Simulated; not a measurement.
# TmPd3, r2SCAN: a self-consistent calculation at fixed positions

Program: an electronic-structure code (development build), plane waves with its own PAW datasets. The cell is a known structure type with other elements put in, then strained and with its atoms displaced. It was generated, and needn't be a real material.

## Input

Lengths are in Å, energies in eV and positions fractional. Keys for the starting density, mixing and convergence are left out.

```yaml
crystal:
  lattice:
    - [3.982265, 0.014041, -0.018024]
    - [0.014041, 4.025006, 0.029898]
    - [-0.018024, 0.029898, 3.940551]
  atoms:
    - { symbol: Tm, position: [0.979661, 0.042845, 0.023673] }
    - { symbol: Pd, position: [0.972545, 0.502891, 0.525534] }
    - { symbol: Pd, position: [0.513942, 0.039635, 0.507401] }
    - { symbol: Pd, position: [0.461398, 0.43583, 0.057498] }
kpoints:
  mp_grid: { grid: [5, 5, 5], shift: [0.5, 0.5, 0.0] }
magnetization:
  spin_polarized: false
scf:
  occupations: { method: fermi_dirac }
  lower_state_search: standard
hamiltonian:
  pseudopotentials: { kind: paw }
  xc: r2scan
basis:
  ecutwfc: 500
```

## Result

- Free energy: -33880.7206 eV per cell, -8470.1801 eV per atom (its zero depends on the PAW datasets)
- Energy extrapolated to zero smearing: -33880.5350 eV per cell
- Valence electrons: 77
- k-points at the start of the run: 63
- Spin: not polarised

Electrons near each atom are the smooth valence density's integral over a sphere (radii in Å: Tm 1.40, Pd 1.40). The spheres may overlap, only waves up to 11 Å⁻¹ are summed, and the values aren't ionic charges.

| Atom | Electrons |
|---|---|
| Tm 1 | 21.23 |
| Pd 2 | 17.55 |
| Pd 3 | 17.64 |
| Pd 4 | 17.70 |

Long-wave Fourier components of the smooth valence density, as its integral over the cell times exp(-iG·r), in electrons:

| h k l | d, Å | Re | Im |
|---|---|---|---|
| 0 1 0 | 4.025 | 4.17 | -13.6 |
| 1 0 0 | 3.982 | 4.24 | 2.58 |
| 0 0 1 | 3.940 | 3.21 | -4.71 |
| 1 1 0 | 2.841 | 2.42 | 6.55 |
| 0 1 1 | 2.837 | 3.09 | -5.44 |
| 1 -1 0 | 2.821 | 3.09 | 0.23 |
| 1 0 -1 | 2.814 | 6.05 | -6.24 |
| 0 1 -1 | 2.795 | 7.15 | -5.68 |
| 1 0 1 | 2.788 | 4.04 | -0.63 |
| 1 -1 -1 | 2.312 | 37.4 | 13.6 |
| 1 1 1 | 2.309 | 38.6 | -4.63 |
| 1 1 -1 | 2.300 | 35.0 | 7.89 |
| 1 -1 1 | 2.275 | 37.9 | 0.03 |
| 0 2 0 | 2.012 | 29.2 | -4.41 |

This state isn't known to be the ground state.
